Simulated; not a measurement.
# TlHg, PBE: a self-consistent calculation at fixed positions

Program: an electronic-structure code (development build), plane waves with its own PAW datasets. The cell is a known structure type with other elements put in, at an estimated volume. It was generated, and needn't be a real material.

## Input

Lengths are in Å, energies in eV and positions fractional. Keys for the starting density, mixing and convergence are left out.

```yaml
crystal:
  lattice:
    - [3.74393, 0.0, 0.0]
    - [0.0, 3.74393, 0.0]
    - [0.0, 0.0, 3.74393]
  atoms:
    - { symbol: Tl, position: [0.0, 0.0, 0.0] }
    - { symbol: Hg, position: [0.5, 0.5, 0.5] }
kpoints:
  mp_grid: { grid: [5, 5, 5], shift: [0.0, 0.0, 0.0] }
magnetization:
  spin_polarized: false
scf:
  occupations: { method: fermi_dirac }
  lower_state_search: "off"
hamiltonian:
  pseudopotentials: { kind: paw }
  xc: pbe
basis:
  ecutwfc: 420
```

## Result

- Free energy: -25257.5109 eV per cell, -12628.7555 eV per atom (its zero depends on the PAW datasets)
- Energy extrapolated to zero smearing: -25257.4864 eV per cell
- Valence electrons: 33
- k-points at the start of the run: 10
- Spin: not polarised

Electrons near each atom are the smooth valence density's integral over a sphere (radii in Å: Tl 1.40, Hg 1.40). The spheres may overlap, only waves up to 11 Å⁻¹ are summed, and the values aren't ionic charges.

| Atom | Electrons |
|---|---|
| Tl 1 | 11.23 |
| Hg 2 | 18.55 |

Long-wave Fourier components of the smooth valence density, as its integral over the cell times exp(-iG·r), in electrons:

| h k l | d, Å | Re | Im |
|---|---|---|---|
| 0 0 1 | 3.744 | -6.17 | 0.00 |
| 0 1 0 | 3.744 | -6.17 | 0.00 |
| 1 0 0 | 3.744 | -6.17 | 0.00 |
| 0 1 1 | 2.647 | 17.1 | 0.00 |
| 0 1 -1 | 2.647 | 17.1 | 0.00 |
| 1 0 1 | 2.647 | 17.1 | 0.00 |
| 1 0 -1 | 2.647 | 17.1 | 0.00 |
| 1 1 0 | 2.647 | 17.1 | 0.00 |
| 1 -1 0 | 2.647 | 17.1 | 0.00 |
| 1 1 1 | 2.162 | -4.32 | 0.00 |
| 1 1 -1 | 2.162 | -4.32 | 0.00 |
| 1 -1 1 | 2.162 | -4.32 | 0.00 |
| 1 -1 -1 | 2.162 | -4.32 | 0.00 |
| 0 0 2 | 1.872 | 10.3 | 0.00 |

This state isn't known to be the ground state.
